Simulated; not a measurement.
# Au2Rh4, PBE: a self-consistent calculation at fixed positions

Program: an electronic-structure code (development build), plane waves with its own PAW datasets. The cell is a known structure type with other elements put in, at an estimated volume. It was generated, and needn't be a real material.

## Input

Lengths are in Å, energies in eV and positions fractional. Keys for the starting density, mixing and convergence are left out.

```yaml
crystal:
  lattice:
    - [0.0, 0.0, 4.62487]
    - [2.995021, -2.995021, 2.312435]
    - [2.995021, 2.995021, -2.312435]
  atoms:
    - { symbol: Au, position: [0.25, 0.0, 0.0] }
    - { symbol: Au, position: [0.75, 0.0, 0.0] }
    - { symbol: Rh, position: [0.667, 0.5, 0.834] }
    - { symbol: Rh, position: [0.167, 0.166, 0.5] }
    - { symbol: Rh, position: [0.333, 0.5, 0.166] }
    - { symbol: Rh, position: [0.833, 0.834, 0.5] }
kpoints:
  mp_grid: { grid: [5, 4, 4], shift: [0.0, 0.5, 0.5] }
magnetization:
  spin_polarized: false
scf:
  occupations: { method: fermi_dirac }
  lower_state_search: "off"
hamiltonian:
  pseudopotentials: { kind: paw }
  xc: pbe
basis:
  ecutwfc: 420
```

## Result

- Free energy: -51902.1145 eV per cell, -8650.3524 eV per atom (its zero depends on the PAW datasets)
- Energy extrapolated to zero smearing: -51901.9096 eV per cell
- Valence electrons: 106
- k-points at the start of the run: 26
- Spin: not polarised

Electrons near each atom are the smooth valence density's integral over a sphere (radii in Å: Au 1.40, Rh 1.40). The spheres may overlap, only waves up to 11 Å⁻¹ are summed, and the values aren't ionic charges.

| Atom | Electrons |
|---|---|
| Au 1 | 19.05 |
| Au 2 | 19.05 |
| Rh 3 | 16.51 |
| Rh 4 | 16.51 |
| Rh 5 | 16.51 |
| Rh 6 | 16.51 |

Long-wave Fourier components of the smooth valence density, as its integral over the cell times exp(-iG·r), in electrons:

| h k l | d, Å | Re | Im |
|---|---|---|---|
| 0 0 1 | 4.236 | 16.1 | 0.00 |
| 0 1 0 | 4.236 | 16.1 | 0.00 |
| 0 1 1 | 2.995 | 1.70 | 0.00 |
| 0 1 -1 | 2.995 | 1.70 | 0.00 |
| 1 0 1 | 2.318 | -24.5 | 0.00 |
| 1 0 -2 | 2.318 | 24.5 | 0.00 |
| 1 1 1 | 2.318 | 24.5 | 0.00 |
| 1 1 -2 | 2.318 | -24.5 | 0.00 |
| 1 2 0 | 2.318 | -24.5 | 0.00 |
| 1 2 -1 | 2.318 | 24.5 | 0.00 |
| 1 -1 0 | 2.318 | 24.5 | 0.00 |
| 1 -1 -1 | 2.318 | -24.5 | 0.00 |
| 2 1 -1 | 2.312 | 15.2 | 0.00 |
| 0 0 2 | 2.118 | 22.9 | 0.00 |

This state isn't known to be the ground state.
